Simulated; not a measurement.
# Os4Ce4Ge4, PBE: a self-consistent calculation at fixed positions

Program: an electronic-structure code (development build), plane waves with its own PAW datasets. The cell is a known structure type with other elements put in, then strained and with its atoms displaced. It was generated, and needn't be a real material.

## Input

Lengths are in Å, energies in eV and positions fractional. Keys for the starting density, mixing and convergence are left out.

```yaml
crystal:
  lattice:
    - [7.599349, -0.100888, -0.09361]
    - [-0.060663, 4.356441, 0.002708]
    - [-0.089729, 0.004316, 7.234126]
  atoms:
    - { symbol: Os, position: [0.647272, 0.258824, 0.430522] }
    - { symbol: Os, position: [0.860537, 0.74997, 0.935136] }
    - { symbol: Os, position: [0.129787, 0.289253, 0.083582] }
    - { symbol: Os, position: [0.358448, 0.753562, 0.576869] }
    - { symbol: Ce, position: [0.987416, 0.250464, 0.66047] }
    - { symbol: Ce, position: [0.518002, 0.721909, 0.176237] }
    - { symbol: Ce, position: [0.489002, 0.230433, 0.840676] }
    - { symbol: Ce, position: [0.007778, 0.710144, 0.31626] }
    - { symbol: Ge, position: [0.303844, 0.255429, 0.380191] }
    - { symbol: Ge, position: [0.198221, 0.764684, 0.913032] }
    - { symbol: Ge, position: [0.809435, 0.254893, 0.108901] }
    - { symbol: Ge, position: [0.701326, 0.748665, 0.607641] }
kpoints:
  mp_grid: { grid: [3, 4, 3], shift: [0.0, 0.5, 0.0] }
magnetization:
  spin_polarized: false
scf:
  occupations: { method: fermi_dirac }
  lower_state_search: "off"
hamiltonian:
  pseudopotentials: { kind: paw }
  xc: pbe
basis:
  ecutwfc: 420
```

## Result

- Free energy: -89025.6470 eV per cell, -7418.8039 eV per atom (its zero depends on the PAW datasets)
- Energy extrapolated to zero smearing: -89025.3793 eV per cell
- Valence electrons: 168
- k-points at the start of the run: 18
- Spin: not polarised

Electrons near each atom are the smooth valence density's integral over a sphere (radii in Å: Os 1.40, Ce 1.40, Ge 1.40). The spheres may overlap, only waves up to 11 Å⁻¹ are summed, and the values aren't ionic charges.

| Atom | Electrons |
|---|---|
| Os 1 | 14.88 |
| Os 2 | 14.88 |
| Os 3 | 15.02 |
| Os 4 | 14.77 |
| Ce 5 | 9.43 |
| Ce 6 | 9.49 |
| Ce 7 | 9.44 |
| Ce 8 | 9.57 |
| Ge 9 | 13.24 |
| Ge 10 | 13.24 |
| Ge 11 | 13.41 |
| Ge 12 | 13.26 |

Long-wave Fourier components of the smooth valence density, as its integral over the cell times exp(-iG·r), in electrons:

| h k l | d, Å | Re | Im |
|---|---|---|---|
| 1 0 0 | 7.596 | 2.09 | 1.59 |
| 0 0 1 | 7.232 | 1.91 | -4.34 |
| 1 0 -1 | 5.304 | 27.6 | 0.93 |
| 1 0 1 | 5.174 | 25.1 | -3.49 |
| 0 1 0 | 4.355 | -5.46 | 0.11 |
| 1 -1 0 | 3.823 | -3.19 | 1.08 |
| 2 0 0 | 3.798 | -17.1 | 1.23 |
| 1 1 0 | 3.735 | -2.02 | -0.68 |
| 0 1 1 | 3.732 | -25.0 | 7.45 |
| 0 1 -1 | 3.730 | 24.0 | -4.08 |
| 0 0 2 | 3.616 | 22.8 | -3.21 |
| 1 -1 -1 | 3.398 | -4.30 | -0.54 |
| 2 0 -1 | 3.397 | 7.19 | 0.18 |
| 1 -1 1 | 3.362 | -1.42 | -0.44 |

This state isn't known to be the ground state.
